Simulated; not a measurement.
# As4Rb4Mn2, a composed functional: a self-consistent calculation at fixed positions

Program: an electronic-structure code (development build), plane waves with its own PAW datasets. The cell is a known structure type with other elements put in, at an estimated volume. It was generated, and needn't be a real material.

## Input

Lengths are in Å, energies in eV and positions fractional. Keys for the starting density, mixing and convergence are left out.

```yaml
crystal:
  lattice:
    - [0.0, 0.0, 6.583576]
    - [7.215019, 0.0, 0.0]
    - [3.60751, 6.856009, -3.291788]
  atoms:
    - { symbol: As, position: [0.8948, 0.2984, 0.7896] }
    - { symbol: As, position: [0.1052, 0.7016, 0.2104] }
    - { symbol: As, position: [0.6052, 0.088, 0.2104] }
    - { symbol: As, position: [0.3948, 0.912, 0.7896] }
    - { symbol: Rb, position: [0.1451, 0.1845, 0.2902] }
    - { symbol: Rb, position: [0.8549, 0.8155, 0.7098] }
    - { symbol: Rb, position: [0.3549, 0.4747, 0.7098] }
    - { symbol: Rb, position: [0.6451, 0.5253, 0.2902] }
    - { symbol: Mn, position: [0.25, 0.0, 0.0] }
    - { symbol: Mn, position: [0.75, 0.0, 0.0] }
kpoints:
  mp_grid: { grid: [2, 2, 2], shift: [0, 0, 0] }
magnetization:
  spin_polarized: false
scf:
  occupations: { method: fermi_dirac, width: 0.1435 }
hamiltonian:
  pseudopotentials: { kind: paw }
  xc:
    exchange: hjs_pbesol
    correlation: pbesol
    exx: { coeff: 0.179, omega: 0.241 }
basis:
  ecutwfc: 420
```

## Result

The hybrid ran on the mesh above. Its free energy and density were then corrected to a 3×3×3 mesh, by adding the change that a PBEsol run showed between the two meshes.

- Free energy: -39951.2379 eV per cell, -3995.1238 eV per atom (its zero depends on the PAW datasets)
- Valence electrons: 126
- k-points at the start of the run: 5
- Spin: not polarised

Electrons near each atom are the smooth valence density's integral over a sphere (radii in Å: As 1.40, Rb 1.40, Mn 1.40). The spheres may overlap, only waves up to 11 Å⁻¹ are summed, and the values aren't ionic charges.

| Atom | Electrons |
|---|---|
| As 1 | 13.93 |
| As 2 | 13.93 |
| As 3 | 13.93 |
| As 4 | 13.93 |
| Rb 5 | 7.47 |
| Rb 6 | 7.47 |
| Rb 7 | 7.47 |
| Rb 8 | 7.47 |
| Mn 9 | 14.18 |
| Mn 10 | 14.18 |

Long-wave Fourier components of the smooth valence density, as its integral over the cell times exp(-iG·r), in electrons:

| h k l | d, Å | Re | Im |
|---|---|---|---|
| 0 0 1 | 6.856 | 33.9 | 0.00 |
| 0 1 0 | 6.385 | 33.9 | 0.00 |
| 0 1 1 | 6.385 | 33.9 | 0.00 |
| 1 1 1 | 3.967 | 24.0 | 0.00 |
| 1 -1 0 | 3.967 | -24.0 | 0.00 |
| 1 1 -1 | 3.967 | -24.0 | 0.00 |
| 1 -1 -2 | 3.967 | 24.0 | 0.00 |
| 0 1 2 | 3.861 | 26.5 | 0.00 |
| 0 1 -1 | 3.861 | 26.5 | 0.00 |
| 0 2 1 | 3.607 | -22.2 | 0.00 |
| 0 0 2 | 3.428 | -33.2 | 0.00 |
| 2 0 -1 | 3.292 | 39.6 | 0.00 |
| 0 2 0 | 3.192 | 16.0 | 0.00 |
| 0 2 2 | 3.192 | 16.0 | 0.00 |

This state isn't known to be the ground state.
